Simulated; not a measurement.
# AlP, r2SCAN: a self-consistent calculation at fixed positions

Program: an electronic-structure code (development build), plane waves with its own PAW datasets. The system is an isolated atom, molecule or cluster in a periodic box.

## Input

Lengths are in Å, energies in eV and positions fractional. Keys for the starting density, mixing and convergence are left out.

```yaml
crystal:
  lattice:
    - [10.664307, 0.0, 0.0]
    - [0.0, 11.8371, 0.0]
    - [0.0, 0.0, 11.252151]
  atoms:
    - { symbol: Al, position: [0.590885, 0.03868, 0.377571] }
    - { symbol: P, position: [0.373474, 0.063826, 0.312888] }
kpoints:
  mp_grid: { grid: [1, 1, 1], shift: [0.0, 0.0, 0.0] }
magnetization:
  spin_polarized: false
scf:
  occupations: { method: gaussian, width: 0.2025 }
  lower_state_search: "off"
hamiltonian:
  pseudopotentials: { kind: paw }
  xc: r2scan
basis:
  ecutwfc: 500
```

## Result

- Free energy: -1294.1273 eV per cell, -647.0637 eV per atom (its zero depends on the PAW datasets)
- Energy extrapolated to zero smearing: -1293.9716 eV per cell
- Valence electrons: 8
- k-points at the start of the run: 1
- Spin: not polarised

Electrons near each atom are the smooth valence density's integral over a sphere (radii in Å: Al 1.40, P 1.39). The spheres may overlap, only waves up to 11 Å⁻¹ are summed, and the values aren't ionic charges.

| Atom | Electrons |
|---|---|
| Al 1 | 1.63 |
| P 2 | 3.96 |

Long-wave Fourier components of the smooth valence density, as its integral over the cell times exp(-iG·r), in electrons:

| h k l | d, Å | Re | Im |
|---|---|---|---|
| 0 1 0 | 11.837 | 6.88 | -2.49 |
| 0 0 1 | 11.252 | -3.62 | -6.14 |
| 1 0 0 | 10.664 | -5.37 | -2.12 |
| 0 1 1 | 8.155 | -5.10 | -4.22 |
| 0 1 -1 | 8.155 | -1.15 | 6.33 |
| 1 1 0 | 7.923 | -5.57 | -0.12 |
| 1 -1 0 | 7.923 | -3.67 | -3.44 |
| 1 0 1 | 7.740 | 0.36 | 4.50 |
| 1 0 -1 | 7.740 | 4.55 | -3.72 |
| 1 1 1 | 6.478 | 1.92 | 4.00 |
| 1 1 -1 | 6.478 | 2.85 | -4.80 |
| 1 -1 1 | 6.478 | -1.23 | 3.68 |
| 1 -1 -1 | 6.478 | 4.95 | -1.64 |
| 0 2 0 | 5.919 | 4.30 | -3.62 |

This state isn't known to be the ground state.
